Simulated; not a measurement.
# KO2Dy, r2SCAN: a self-consistent calculation at fixed positions

Program: an electronic-structure code (development build), plane waves with its own PAW datasets. The cell is a crystal's, with a point defect. It was generated, and needn't be a real material.

## Input

Lengths are in Å, energies in eV and positions fractional. Keys for the starting density, mixing and convergence are left out.

```yaml
crystal:
  lattice:
    - [3.36333, 0.015783, 0.002525]
    - [-1.667996, 2.888706, 0.026752]
    - [-0.004553, -1.872652, 6.019324]
  atoms:
    - { symbol: K, position: [0.984821, 0.014757, 0.007991] }
    - { symbol: O, position: [0.250389, 0.473396, 0.724875] }
    - { symbol: O, position: [0.77241, 0.546933, 0.268114] }
    - { symbol: Dy, position: [0.499017, 0.991991, 0.497576] }
kpoints:
  mp_grid: { grid: [6, 6, 3], shift: [0.0, 0.0, 0.5] }
magnetization:
  spin_polarized: false
scf:
  occupations: { method: fermi_dirac }
  lower_state_search: standard
hamiltonian:
  pseudopotentials: { kind: paw }
  xc: r2scan
basis:
  ecutwfc: 500
```

## Result

- Free energy: -13298.4223 eV per cell, -3324.6056 eV per atom (its zero depends on the PAW datasets)
- Energy extrapolated to zero smearing: -13298.3003 eV per cell
- Valence electrons: 41
- k-points at the start of the run: 56
- Spin: not polarised

Electrons near each atom are the smooth valence density's integral over a sphere (radii in Å: K 1.40, O 0.95, Dy 1.40). The spheres may overlap, only waves up to 11 Å⁻¹ are summed, and the values aren't ionic charges.

| Atom | Electrons |
|---|---|
| K 1 | 8.05 |
| O 2 | 5.67 |
| O 3 | 5.69 |
| Dy 4 | 17.88 |

Long-wave Fourier components of the smooth valence density, as the integral over the cell of the density times exp(-iG·r), in electrons:

| h k l | d, Å | Re | Im |
|---|---|---|---|
| 0 0 1 | 6.037 | -11.3 | -0.67 |
| 0 0 2 | 3.019 | 8.84 | -0.51 |
| 1 0 0 | 2.888 | -6.72 | 0.35 |
| 1 -1 0 | 2.864 | -5.90 | 1.43 |
| 0 1 -1 | 2.851 | -8.11 | -0.57 |
| 0 1 0 | 2.774 | 8.12 | 0.70 |
| 1 0 -1 | 2.771 | 7.91 | 1.38 |
| 1 -1 1 | 2.752 | 7.82 | 0.18 |
| 1 0 1 | 2.466 | 22.6 | 0.03 |
| 1 -1 -1 | 2.450 | 22.1 | 0.10 |
| 0 1 -2 | 2.419 | 22.3 | -0.60 |
| 0 1 1 | 2.284 | -3.72 | -1.29 |
| 1 0 -2 | 2.261 | -4.87 | 0.77 |
| 1 -1 2 | 2.253 | -5.45 | 0.49 |

This state isn't known to be the ground state. Spin polarisation was switched off, and a magnetic state may lie much lower.
